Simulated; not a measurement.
# Ag2AsKP4, PBE: a self-consistent calculation at fixed positions

Program: an electronic-structure code (development build), plane waves with its own PAW datasets. The cell is a known structure type with other elements put in, at an estimated volume. It was generated, and needn't be a real material.

## Input

Lengths are in Å, energies in eV and positions fractional. Keys for the starting density, mixing and convergence are left out.

```yaml
crystal:
  lattice:
    - [-3.292879, 3.292879, 3.950139]
    - [3.292879, -3.292879, 3.950139]
    - [3.292879, 3.292879, -3.950139]
  atoms:
    - { symbol: Ag, position: [0.25, 0.75, 0.5] }
    - { symbol: Ag, position: [0.75, 0.25, 0.5] }
    - { symbol: As, position: [0.0, 0.0, 0.0] }
    - { symbol: K, position: [0.5, 0.5, 0.0] }
    - { symbol: P, position: [0.0315, 0.6965, 0.0] }
    - { symbol: P, position: [0.3035, 0.3035, 0.335] }
    - { symbol: P, position: [0.6965, 0.0315, 0.0] }
    - { symbol: P, position: [0.9685, 0.9685, 0.665] }
kpoints:
  mp_grid: { grid: [4, 4, 4], shift: [0.0, 0.0, 0.0] }
magnetization:
  spin_polarized: false
scf:
  occupations: { method: fermi_dirac, width: 0.09 }
  lower_state_search: "off"
hamiltonian:
  pseudopotentials: { kind: paw }
  xc: pbe
total_charge: 1
basis:
  ecutwfc: 420
```

## Result

- Free energy: -24597.4951 eV per cell, -3074.6869 eV per atom (its zero depends on the PAW datasets)
- Energy extrapolated to zero smearing: -24597.4349 eV per cell
- Valence electrons: 81
- k-points at the start of the run: 13
- Spin: not polarised

Electrons near each atom are the smooth valence density's integral over a sphere (radii in Å: Ag 1.40, As 1.40, K 1.40, P 1.39). The spheres may overlap, only waves up to 11 Å⁻¹ are summed, and the values aren't ionic charges.

| Atom | Electrons |
|---|---|
| Ag 1 | 17.95 |
| Ag 2 | 17.95 |
| As 3 | 16.29 |
| K 4 | 7.85 |
| P 5 | 4.95 |
| P 6 | 4.95 |
| P 7 | 4.95 |
| P 8 | 4.95 |

Long-wave Fourier components of the smooth valence density, as its integral over the cell times exp(-iG·r), in electrons:

| h k l | d, Å | Re | Im |
|---|---|---|---|
| 0 1 0 | 5.059 | 10.2 | 0.00 |
| 0 1 -1 | 5.059 | 10.2 | 0.00 |
| 1 0 0 | 5.059 | 10.2 | 0.00 |
| 1 0 -1 | 5.059 | 10.2 | 0.00 |
| 0 0 1 | 4.657 | -9.22 | 0.00 |
| 1 -1 0 | 4.657 | -9.22 | 0.00 |
| 1 1 -1 | 3.950 | -13.2 | 0.00 |
| 1 -1 1 | 3.293 | 38.7 | 0.00 |
| 1 -1 -1 | 3.293 | 38.7 | 0.00 |
| 0 2 -1 | 3.012 | 40.2 | -5.27 |
| 1 1 0 | 3.012 | 40.2 | 5.27 |
| 1 1 -2 | 3.012 | 40.2 | 5.27 |
| 2 0 -1 | 3.012 | 40.2 | -5.27 |
| 0 1 1 | 2.760 | 3.93 | 3.23 |

This state isn't known to be the ground state.
